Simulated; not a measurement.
# Ga2Na2Ca4K4, PBEsol: a self-consistent calculation at fixed positions

Program: an electronic-structure code (development build), plane waves with its own PAW datasets. The cell is a known structure type with other elements put in, at an estimated volume. It was generated, and needn't be a real material.

## Input

Lengths are in Å, energies in eV and positions fractional. Keys for the starting density, mixing and convergence are left out.

```yaml
crystal:
  lattice:
    - [0.0, 0.0, 6.744137]
    - [6.907775, 0.0, 0.0]
    - [3.453888, 7.596542, -3.372069]
  atoms:
    - { symbol: Ga, position: [0.75, 0.5, 0.0] }
    - { symbol: Ga, position: [0.25, 0.5, 0.0] }
    - { symbol: Na, position: [0.25, 0.0, 0.0] }
    - { symbol: Na, position: [0.75, 0.0, 0.0] }
    - { symbol: Ca, position: [0.59463, 0.60684, 0.18926] }
    - { symbol: Ca, position: [0.40537, 0.39316, 0.81074] }
    - { symbol: Ca, position: [0.90537, 0.7961, 0.81074] }
    - { symbol: Ca, position: [0.09463, 0.2039, 0.18926] }
    - { symbol: K, position: [0.82584, 0.41583, 0.65168] }
    - { symbol: K, position: [0.17416, 0.58417, 0.34832] }
    - { symbol: K, position: [0.67416, 0.06751, 0.34832] }
    - { symbol: K, position: [0.32584, 0.93249, 0.65168] }
kpoints:
  mp_grid: { grid: [3, 3, 3], shift: [0.0, 0.0, 0.0] }
magnetization:
  spin_polarized: false
scf:
  occupations: { method: fermi_dirac, width: 0.0985 }
  lower_state_search: "off"
hamiltonian:
  pseudopotentials: { kind: paw }
  xc: pbesol
basis:
  ecutwfc: 420
```

## Result

- Free energy: -23672.2005 eV per cell, -1972.6834 eV per atom (its zero depends on the PAW datasets)
- Energy extrapolated to zero smearing: -23672.0637 eV per cell
- Valence electrons: 120
- k-points at the start of the run: 8
- Spin: not polarised

Electrons near each atom are the smooth valence density's integral over a sphere (radii in Å: Ga 1.40, Na 1.40, Ca 1.40, K 1.40). The spheres may overlap, only waves up to 11 Å⁻¹ are summed, and the values aren't ionic charges.

| Atom | Electrons |
|---|---|
| Ga 1 | 12.22 |
| Ga 2 | 12.22 |
| Na 3 | 8.45 |
| Na 4 | 8.45 |
| Ca 5 | 8.64 |
| Ca 6 | 8.64 |
| Ca 7 | 8.64 |
| Ca 8 | 8.64 |
| K 9 | 7.90 |
| K 10 | 7.90 |
| K 11 | 7.90 |
| K 12 | 7.90 |

Long-wave Fourier components of the smooth valence density, as its integral over the cell times exp(-iG·r), in electrons:

| h k l | d, Å | Re | Im |
|---|---|---|---|
| 0 0 1 | 7.596 | 36.2 | 0.00 |
| 0 1 1 | 6.288 | -15.2 | 0.00 |
| 0 1 0 | 6.288 | -15.2 | 0.00 |
| 0 1 2 | 4.084 | -6.00 | 0.00 |
| 0 1 -1 | 4.084 | -6.00 | 0.00 |
| 1 1 1 | 4.073 | -3.90 | 0.00 |
| 1 1 -1 | 4.073 | 3.90 | 0.00 |
| 1 -1 0 | 4.073 | 3.90 | 0.00 |
| 1 -1 -2 | 4.073 | -3.90 | 0.00 |
| 0 0 2 | 3.798 | 8.00 | 0.00 |
| 0 2 1 | 3.454 | -8.91 | 0.00 |
| 2 0 -1 | 3.372 | 12.9 | 0.00 |
| 0 2 2 | 3.144 | 36.9 | 0.00 |
| 0 2 0 | 3.144 | 36.9 | 0.00 |

This state isn't known to be the ground state.
